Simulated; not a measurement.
# KSn, PBE: a self-consistent calculation at fixed positions

Program: an electronic-structure code (development build), plane waves with its own PAW datasets. The cell is a known structure type with other elements put in, at an estimated volume. It was generated, and needn't be a real material.

## Input

Lengths are in Å, energies in eV and positions fractional. Keys for the starting density, mixing and convergence are left out.

```yaml
crystal:
  lattice:
    - [0.0, 3.244217, 3.244217]
    - [3.244217, 0.0, 3.244217]
    - [3.244217, 3.244217, 0.0]
  atoms:
    - { symbol: K, position: [0.0, 0.0, 0.0] }
    - { symbol: Sn, position: [0.5, 0.5, 0.5] }
kpoints:
  mp_grid: { grid: [5, 5, 5], shift: [0.0, 0.0, 0.0] }
magnetization:
  spin_polarized: false
scf:
  occupations: { method: fermi_dirac }
  lower_state_search: "off"
hamiltonian:
  pseudopotentials: { kind: paw }
  xc: pbe
basis:
  ecutwfc: 420
```

## Result

- Free energy: -7560.7744 eV per cell, -3780.3872 eV per atom (its zero depends on the PAW datasets)
- Energy extrapolated to zero smearing: -7560.7387 eV per cell
- Valence electrons: 23
- k-points at the start of the run: 10
- Spin: not polarised

Electrons near each atom are the smooth valence density's integral over a sphere (radii in Å: K 1.40, Sn 1.40). The spheres may overlap, only waves up to 11 Å⁻¹ are summed, and the values aren't ionic charges.

| Atom | Electrons |
|---|---|
| K 1 | 7.94 |
| Sn 2 | 12.12 |

Long-wave Fourier components of the smooth valence density, as its integral over the cell times exp(-iG·r), in electrons:

| h k l | d, Å | Re | Im |
|---|---|---|---|
| 0 0 1 | 3.746 | -3.61 | 0.00 |
| 0 1 0 | 3.746 | -3.61 | 0.00 |
| 1 0 0 | 3.746 | -3.61 | 0.00 |
| 1 1 1 | 3.746 | -3.61 | 0.00 |
| 0 1 1 | 3.244 | 14.0 | 0.00 |
| 1 0 1 | 3.244 | 14.0 | 0.00 |
| 1 1 0 | 3.244 | 14.0 | 0.00 |
| 0 1 -1 | 2.294 | 9.93 | 0.00 |
| 1 0 -1 | 2.294 | 9.93 | 0.00 |
| 1 1 2 | 2.294 | 9.93 | 0.00 |
| 1 2 1 | 2.294 | 9.93 | 0.00 |
| 1 -1 0 | 2.294 | 9.93 | 0.00 |
| 2 1 1 | 2.294 | 9.93 | 0.00 |
| 0 1 2 | 1.956 | -2.23 | 0.00 |

This state isn't known to be the ground state.
